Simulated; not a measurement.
# OsCaBa2O6, r2SCAN: a self-consistent calculation at fixed positions

Program: an electronic-structure code (development build), plane waves with its own PAW datasets. The cell is a known structure type with other elements put in, at an estimated volume. It was generated, and needn't be a real material.

## Input

Lengths are in Å, energies in eV and positions fractional. Keys for the starting density, mixing and convergence are left out.

```yaml
crystal:
  lattice:
    - [0.0, 4.18619767, 4.18619767]
    - [4.18619767, 0.0, 4.18619767]
    - [4.18619767, 4.18619767, 0.0]
  atoms:
    - { symbol: Os, position: [0.0, 0.0, 0.0], spin: 2.0 }
    - { symbol: Ca, position: [0.5, 0.5, 0.5] }
    - { symbol: Ba, position: [0.25, 0.25, 0.25] }
    - { symbol: Ba, position: [0.75, 0.75, 0.75] }
    - { symbol: O, position: [0.7723235, 0.2276765, 0.2276765] }
    - { symbol: O, position: [0.2276765, 0.7723235, 0.7723235] }
    - { symbol: O, position: [0.2276765, 0.7723235, 0.2276765] }
    - { symbol: O, position: [0.7723235, 0.2276765, 0.7723235] }
    - { symbol: O, position: [0.2276765, 0.2276765, 0.7723235] }
    - { symbol: O, position: [0.7723235, 0.7723235, 0.2276765] }
kpoints:
  mp_grid: { grid: [4, 4, 4], shift: [0.0, 0.0, 0.0] }
magnetization:
  spin_polarized: true
scf:
  occupations: { method: fermi_dirac, width: 0.0413 }
hamiltonian:
  pseudopotentials: { kind: paw }
  xc: r2scan
basis:
  ecutwfc: 500
```

## Result

- Free energy: -28569.4438 eV per cell, -2856.9444 eV per atom (its zero depends on the PAW datasets)
- Energy extrapolated to zero smearing: -28569.4289 eV per cell
- Valence electrons: 82
- k-points at the start of the run: 8
- Spin: collinear
- Total spin moment of the cell: about 2.0 μB

Electrons near each atom are the smooth valence density's integral over a sphere (radii in Å: Os 1.40, Ca 1.40, Ba 1.40, O 0.95). The spheres may overlap, only waves up to 11 Å⁻¹ are summed, and the values aren't ionic charges. The spin moments are the program's own, from other spheres that don't overlap.

| Atom | Electrons | Spin moment, μB |
|---|---|---|
| Os 1 | 15.94 | 0.88 |
| Ca 2 | 8.76 | 0.01 |
| Ba 3 | 7.35 | 0.01 |
| Ba 4 | 7.35 | 0.01 |
| O 5 | 5.75 | 0.07 |
| O 6 | 5.75 | 0.07 |
| O 7 | 5.75 | 0.07 |
| O 8 | 5.75 | 0.07 |
| O 9 | 5.75 | 0.07 |
| O 10 | 5.75 | 0.07 |

Long-wave Fourier components of the smooth valence density, as its integral over the cell times exp(-iG·r), in electrons:

| h k l | d, Å | Re | Im |
|---|---|---|---|
| 0 0 1 | 4.834 | 9.22 | 0.00 |
| 0 1 0 | 4.834 | 9.22 | 0.00 |
| 1 0 0 | 4.834 | 9.22 | 0.00 |
| 1 1 1 | 4.834 | 9.22 | 0.00 |
| 0 1 1 | 4.186 | 18.5 | 0.00 |
| 1 0 1 | 4.186 | 18.5 | 0.00 |
| 1 1 0 | 4.186 | 18.5 | 0.00 |
| 0 1 -1 | 2.960 | 12.6 | 0.00 |
| 1 0 -1 | 2.960 | 12.6 | 0.00 |
| 1 1 2 | 2.960 | 12.6 | 0.00 |
| 1 2 1 | 2.960 | 12.6 | 0.00 |
| 1 -1 0 | 2.960 | 12.6 | 0.00 |
| 2 1 1 | 2.960 | 12.6 | 0.00 |
| 0 1 2 | 2.524 | 1.40 | 0.00 |

This state isn't known to be the ground state.
